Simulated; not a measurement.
# CrS2Li, a composed functional: a self-consistent calculation at fixed positions

Program: an electronic-structure code (development build), plane waves with its own PAW datasets. The cell is strained, with displaced atoms. It was generated, and needn't be a real material.

## Input

Lengths are in Å, energies in eV and positions fractional. Keys for the starting density, mixing and convergence are left out.

```yaml
crystal:
  lattice:
    - [1.830397, 3.042966, -0.083242]
    - [-1.746444, 2.994495, -0.068396]
    - [-0.025862, -0.152501, 6.331297]
  atoms:
    - { symbol: Cr, position: [0.977189, 0.991696, 0.005944] }
    - { symbol: S, position: [0.280477, 0.343589, 0.224391] }
    - { symbol: S, position: [0.543158, 0.654959, 0.742788] }
    - { symbol: Li, position: [0.011679, 0.959985, 0.463976] }
kpoints:
  mp_grid: { grid: [6, 6, 3], shift: [0.5, 0.0, 0.5] }
magnetization:
  spin_polarized: false
scf:
  occupations: { method: gaussian, width: 0.1753 }
  lower_state_search: "off"
hamiltonian:
  pseudopotentials: { kind: paw }
  xc: { exchange: rpbe, correlation: lyp }
basis:
  ecutwfc: 420
```

## Result

- Free energy: -5403.9834 eV per cell, -1350.9958 eV per atom (its zero depends on the PAW datasets)
- Energy extrapolated to zero smearing: -5403.9223 eV per cell
- Valence electrons: 29
- k-points at the start of the run: 54
- Spin: not polarised

Electrons near each atom are the smooth valence density's integral over a sphere (radii in Å: Cr 1.40, S 1.32, Li 1.40). The spheres may overlap, only waves up to 11 Å⁻¹ are summed, and the values aren't ionic charges.

| Atom | Electrons |
|---|---|
| Cr 1 | 13.12 |
| S 2 | 5.43 |
| S 3 | 5.28 |
| Li 4 | 2.80 |

Long-wave Fourier components of the smooth valence density, as the integral over the cell of the density times exp(-iG·r), in electrons:

| h k l | d, Å | Re | Im |
|---|---|---|---|
| 0 0 1 | 6.325 | 10.6 | -0.95 |
| 0 0 2 | 3.163 | 5.62 | -1.09 |
| 1 0 0 | 3.113 | 8.09 | -0.88 |
| 0 1 0 | 3.040 | 8.17 | 0.95 |
| 1 1 0 | 3.015 | 9.98 | 1.49 |
| 1 0 -1 | 2.829 | 10.1 | 3.61 |
| 1 1 -1 | 2.775 | 2.78 | 0.12 |
| 0 1 -1 | 2.760 | 10.6 | 0.40 |
| 1 0 1 | 2.759 | 4.27 | -1.52 |
| 0 1 1 | 2.720 | 3.42 | -1.09 |
| 1 1 1 | 2.671 | 10.1 | 3.11 |
| 1 0 -2 | 2.255 | 10.4 | 1.47 |
| 1 1 -2 | 2.238 | 8.95 | 1.62 |
| 0 1 -2 | 2.212 | 10.3 | 0.34 |

This state isn't known to be the ground state. Spin polarisation was switched off, and a magnetic state may lie much lower.
